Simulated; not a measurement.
# Pb3Sr, a composed functional: a self-consistent calculation at fixed positions

Program: an electronic-structure code (development build), plane waves with its own PAW datasets. The cell matches entry 1523141 of the Crystallography Open Database, at 0.992 times its volume per atom.

## Input

Lengths are in Å, energies in eV and positions fractional. Keys for the starting density, mixing and convergence are left out.

```yaml
crystal:
  lattice:
    - [4.94153732, 0.0, 0.0]
    - [0.0, 4.94153732, 0.0]
    - [0.0, 0.0, 5.01134713]
  atoms:
    - { symbol: Pb, position: [0.5, 0.5, 0.0] }
    - { symbol: Pb, position: [0.0, 0.5, 0.5] }
    - { symbol: Pb, position: [0.5, 0.0, 0.5] }
    - { symbol: Sr, position: [0.0, 0.0, 0.0] }
kpoints:
  mp_grid: { grid: [4, 4, 4], shift: [0.5, 0.5, 0.0] }
magnetization:
  spin_polarized: false
scf:
  occupations: { method: fermi_dirac }
  lower_state_search: "off"
hamiltonian:
  pseudopotentials: { kind: paw }
  xc:
    exchange: { pbe: { weight: 1.0, kappa: 0.454, mu: 0.2799 } }
    correlation: pbe
basis:
  ecutwfc: 420
```

## Result

- Free energy: -39489.4695 eV per cell, -9872.3674 eV per atom (its zero depends on the PAW datasets)
- Energy extrapolated to zero smearing: -39489.4470 eV per cell
- Valence electrons: 52
- k-points at the start of the run: 9
- Spin: not polarised

Electrons near each atom are the smooth valence density's integral over a sphere (radii in Å: Pb 1.40, Sr 1.40). The spheres may overlap, only waves up to 11 Å⁻¹ are summed, and the values aren't ionic charges.

| Atom | Electrons |
|---|---|
| Pb 1 | 12.03 |
| Pb 2 | 12.03 |
| Pb 3 | 12.03 |
| Sr 4 | 8.08 |

Long-wave Fourier components of the smooth valence density, as its integral over the cell times exp(-iG·r), in electrons:

| h k l | d, Å | Re | Im |
|---|---|---|---|
| 0 0 1 | 5.011 | -3.70 | 0.00 |
| 0 1 0 | 4.941 | -3.71 | 0.00 |
| 1 0 0 | 4.941 | -3.71 | 0.00 |
| 0 1 1 | 3.519 | -3.28 | 0.00 |
| 0 1 -1 | 3.519 | -3.28 | 0.00 |
| 1 0 1 | 3.519 | -3.28 | 0.00 |
| 1 0 -1 | 3.519 | -3.28 | 0.00 |
| 1 1 0 | 3.494 | -3.26 | 0.00 |
| 1 -1 0 | 3.494 | -3.26 | 0.00 |
| 1 1 1 | 2.866 | 25.6 | 0.00 |
| 1 1 -1 | 2.866 | 25.6 | 0.00 |
| 1 -1 1 | 2.866 | 25.6 | 0.00 |
| 1 -1 -1 | 2.866 | 25.6 | 0.00 |
| 0 0 2 | 2.506 | 21.6 | 0.00 |

This state isn't known to be the ground state.
